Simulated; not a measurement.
# S8Mg2Sc4, a composed functional: a self-consistent calculation at fixed positions

Program: an electronic-structure code (development build), plane waves with its own PAW datasets. The cell is a known structure type with other elements put in, at an estimated volume, with no exact symmetry. It was generated, and needn't be a real material.

## Input

Lengths are in Å, energies in eV and positions fractional. Keys for the starting density, mixing and convergence are left out.

```yaml
crystal:
  lattice:
    - [0.01974752, 5.62461322, 5.47413326]
    - [5.70186945, 0.10104233, 5.39283947]
    - [5.7578022, 5.59925116, 0.04510957]
  atoms:
    - { symbol: S, position: [0.387723, 0.377827, 0.385485] }
    - { symbol: S, position: [0.395888, 0.86622, 0.872163] }
    - { symbol: S, position: [0.375046, 0.381295, 0.856054] }
    - { symbol: S, position: [0.869805, 0.397098, 0.870375] }
    - { symbol: S, position: [0.855984, 0.377976, 0.382922] }
    - { symbol: S, position: [0.86916, 0.871644, 0.873192] }
    - { symbol: S, position: [0.389548, 0.854197, 0.380379] }
    - { symbol: S, position: [0.87518, 0.864613, 0.391478] }
    - { symbol: Mg, position: [0.984643, 0.017364, 0.996592] }
    - { symbol: Mg, position: [0.262564, 0.242861, 0.247518] }
    - { symbol: Sc, position: [0.625736, 0.624745, 0.620523] }
    - { symbol: Sc, position: [0.131985, 0.625495, 0.625922] }
    - { symbol: Sc, position: [0.623409, 0.629234, 0.118185] }
    - { symbol: Sc, position: [0.615842, 0.113419, 0.636341] }
kpoints:
  mp_grid: { grid: [3, 3, 3], shift: [0.0, 0.0, 0.0] }
magnetization:
  spin_polarized: false
scf:
  occupations: { method: fermi_dirac }
  lower_state_search: "off"
hamiltonian:
  pseudopotentials: { kind: paw }
  xc: { exchange: { rpw86: 0.87, pbe: 0.13 }, correlation: lda }
basis:
  ecutwfc: 420
```

## Result

- Free energy: -20068.5242 eV per cell, -1433.4660 eV per atom (its zero depends on the PAW datasets)
- Energy extrapolated to zero smearing: -20068.5241 eV per cell
- Valence electrons: 112
- k-points at the start of the run: 14
- Spin: not polarised

Electrons near each atom are the smooth valence density's integral over a sphere (radii in Å: S 1.32, Mg 1.40, Sc 1.40). The spheres may overlap, only waves up to 11 Å⁻¹ are summed, and the values aren't ionic charges.

| Atom | Electrons |
|---|---|
| S 1 | 5.40 |
| S 2 | 5.41 |
| S 3 | 5.41 |
| S 4 | 5.43 |
| S 5 | 5.36 |
| S 6 | 5.40 |
| S 7 | 5.43 |
| S 8 | 5.39 |
| Mg 9 | 8.91 |
| Mg 10 | 8.86 |
| Sc 11 | 9.32 |
| Sc 12 | 9.34 |
| Sc 13 | 9.35 |
| Sc 14 | 9.36 |

Long-wave Fourier components of the smooth valence density, as its integral over the cell times exp(-iG·r), in electrons:

| h k l | d, Å | Re | Im |
|---|---|---|---|
| 1 1 1 | 6.484 | -6.10 | -6.17 |
| 1 0 0 | 6.456 | -7.42 | 6.31 |
| 0 0 1 | 6.410 | -5.09 | 6.57 |
| 0 1 0 | 6.327 | -5.03 | 5.68 |
| 0 1 1 | 5.720 | 0.39 | -1.21 |
| 1 0 1 | 5.560 | 0.67 | 1.49 |
| 1 1 0 | 5.410 | -1.03 | 0.12 |
| 1 1 2 | 4.014 | 15.8 | -1.37 |
| 1 -1 0 | 3.960 | 15.5 | 1.40 |
| 1 0 -1 | 3.943 | 15.5 | 0.96 |
| 2 1 1 | 3.923 | 15.6 | 2.06 |
| 1 2 1 | 3.917 | 15.6 | -1.18 |
| 0 1 -1 | 3.833 | 15.6 | -1.06 |
| 1 2 2 | 3.436 | 18.1 | -16.3 |

This state isn't known to be the ground state.
